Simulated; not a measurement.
# Hg4Se4Cu5Au3, PBE: a self-consistent calculation at fixed positions

Program: an electronic-structure code (development build), plane waves with its own PAW datasets. The cell is a crystal's, with a point defect. It was generated, and needn't be a real material.

## Input

Lengths are in Å, energies in eV and positions fractional. Keys for the starting density, mixing and convergence are left out.

```yaml
crystal:
  lattice:
    - [6.700573, 0.001824, -0.21011]
    - [0.00335, 12.13496, 0.117413]
    - [-0.128667, 0.039143, 4.208765]
  atoms:
    - { symbol: Hg, position: [0.117809, 0.250261, 0.998849] }
    - { symbol: Hg, position: [0.876181, 0.745255, 0.030423] }
    - { symbol: Hg, position: [0.599919, 0.246543, 0.951948] }
    - { symbol: Hg, position: [0.371771, 0.765589, 0.001643] }
    - { symbol: Se, position: [0.350396, 0.1167, 0.021384] }
    - { symbol: Se, position: [0.673941, 0.888577, 0.989297] }
    - { symbol: Se, position: [0.828543, 0.388826, 0.016496] }
    - { symbol: Se, position: [0.146079, 0.619151, 0.010919] }
    - { symbol: Cu, position: [0.254745, 0.03922, 0.503151] }
    - { symbol: Cu, position: [0.755957, 0.956413, 0.467001] }
    - { symbol: Cu, position: [0.749576, 0.448963, 0.481789] }
    - { symbol: Cu, position: [0.273865, 0.548341, 0.51692] }
    - { symbol: Au, position: [0.34473, 0.380097, 0.503789] }
    - { symbol: Au, position: [0.629121, 0.617906, 0.534418] }
    - { symbol: Au, position: [0.829641, 0.131776, 0.460347] }
    - { symbol: Cu, position: [0.141349, 0.881621, 0.445127] }
kpoints:
  mp_grid: { grid: [3, 2, 4], shift: [0.5, 0.5, 0.0] }
magnetization:
  spin_polarized: false
scf:
  occupations: { method: fermi_dirac }
  lower_state_search: "off"
hamiltonian:
  pseudopotentials: { kind: paw }
  xc: pbe
basis:
  ecutwfc: 420
```

## Result

- Free energy: -149694.7076 eV per cell, -9355.9192 eV per atom (its zero depends on the PAW datasets)
- Energy extrapolated to zero smearing: -149694.6819 eV per cell
- Valence electrons: 296
- k-points at the start of the run: 12
- Spin: not polarised

Electrons near each atom are the smooth valence density's integral over a sphere (radii in Å: Hg 1.40, Se 1.40, Cu 1.40, Au 1.40). The spheres may overlap, only waves up to 11 Å⁻¹ are summed, and the values aren't ionic charges.

| Atom | Electrons |
|---|---|
| Hg 1 | 18.77 |
| Hg 2 | 18.90 |
| Hg 3 | 18.86 |
| Hg 4 | 18.69 |
| Se 5 | 15.53 |
| Se 6 | 15.52 |
| Se 7 | 15.38 |
| Se 8 | 15.34 |
| Cu 9 | 18.71 |
| Cu 10 | 18.96 |
| Cu 11 | 18.94 |
| Cu 12 | 19.09 |
| Au 13 | 18.02 |
| Au 14 | 17.93 |
| Au 15 | 17.94 |
| Cu 16 | 18.51 |

Long-wave Fourier components of the smooth valence density, as its integral over the cell times exp(-iG·r), in electrons:

| h k l | d, Å | Re | Im |
|---|---|---|---|
| 0 1 0 | 12.133 | 1.56 | -0.82 |
| 1 0 0 | 6.691 | -4.94 | 0.08 |
| 0 2 0 | 6.067 | -0.36 | 3.61 |
| 1 1 0 | 5.863 | 9.76 | 3.56 |
| 1 -1 0 | 5.856 | 4.09 | -5.17 |
| 1 2 0 | 4.497 | -29.6 | 5.74 |
| 1 -2 0 | 4.491 | 24.1 | -3.87 |
| 0 0 1 | 4.202 | -11.9 | -10.3 |
| 0 3 0 | 4.044 | -3.15 | 5.10 |
| 0 1 1 | 3.994 | 6.06 | -9.77 |
| 0 1 -1 | 3.948 | -3.60 | 11.2 |
| 1 0 -1 | 3.662 | 1.64 | 14.9 |
| 1 -1 -1 | 3.521 | -37.5 | -5.49 |
| 1 1 -1 | 3.491 | -50.5 | 4.60 |

This state isn't known to be the ground state.
